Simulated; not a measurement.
# TeO2Tb2, PBE: a self-consistent calculation at fixed positions

Program: an electronic-structure code (development build), plane waves with its own PAW datasets. The cell is a slab in vacuum. It was generated, and needn't be a real material.

## Input

Lengths are in Å, energies in eV and positions fractional. Keys for the starting density, mixing and convergence are left out.

```yaml
crystal:
  lattice:
    - [3.905083, 0.0, 0.0]
    - [1.79128, -6.568844, 0.0]
    - [0.0, 0.0, 15.901026]
  atoms:
    - { symbol: Te, position: [0.962857, 0.051398, 0.11834] }
    - { symbol: O, position: [0.258041, 0.552185, 0.066919] }
    - { symbol: O, position: [0.674049, 0.655657, 0.166991] }
    - { symbol: Tb, position: [0.271556, 0.473434, 0.191208] }
    - { symbol: Tb, position: [0.612498, 0.705146, 0.020292] }
kpoints:
  mp_grid: { grid: [5, 3, 1], shift: [0.0, 0.0, 0.0] }
magnetization:
  spin_polarized: false
scf:
  occupations: { method: fermi_dirac }
  lower_state_search: "off"
hamiltonian:
  pseudopotentials: { kind: paw }
  xc: pbe
basis:
  ecutwfc: 420
```

## Result

- Free energy: -27996.1527 eV per cell, -5599.2305 eV per atom (its zero depends on the PAW datasets)
- Energy extrapolated to zero smearing: -27995.3318 eV per cell
- Valence electrons: 66
- k-points at the start of the run: 8
- Spin: not polarised

Electrons near each atom are the smooth valence density's integral over a sphere (radii in Å: Te 1.40, O 0.95, Tb 1.40). The spheres may overlap, only waves up to 11 Å⁻¹ are summed, and the values aren't ionic charges.

| Atom | Electrons |
|---|---|
| Te 1 | 13.99 |
| O 2 | 5.70 |
| O 3 | 5.56 |
| Tb 4 | 17.00 |
| Tb 5 | 16.96 |

Long-wave Fourier components of the smooth valence density, as its integral over the cell times exp(-iG·r), in electrons:

| h k l | d, Å | Re | Im |
|---|---|---|---|
| 0 0 1 | 15.901 | 45.2 | -38.0 |
| 0 0 2 | 7.950 | 6.20 | -40.5 |
| 0 1 0 | 6.569 | -16.1 | 15.3 |
| 0 1 1 | 6.071 | -5.66 | 26.8 |
| 0 1 -1 | 6.071 | -8.69 | 3.66 |
| 0 0 3 | 5.300 | -11.5 | -14.8 |
| 0 1 2 | 5.064 | 9.38 | 20.3 |
| 0 1 -2 | 5.064 | 2.79 | 8.82 |
| 0 1 3 | 4.125 | 8.28 | 4.40 |
| 0 1 -3 | 4.125 | -1.25 | 21.9 |
| 0 0 4 | 3.975 | -0.86 | 4.48 |
| 1 0 0 | 3.768 | -3.78 | -2.54 |
| 1 1 0 | 3.717 | 4.55 | 0.43 |
| 1 0 1 | 3.666 | -11.7 | 1.12 |

This state isn't known to be the ground state.
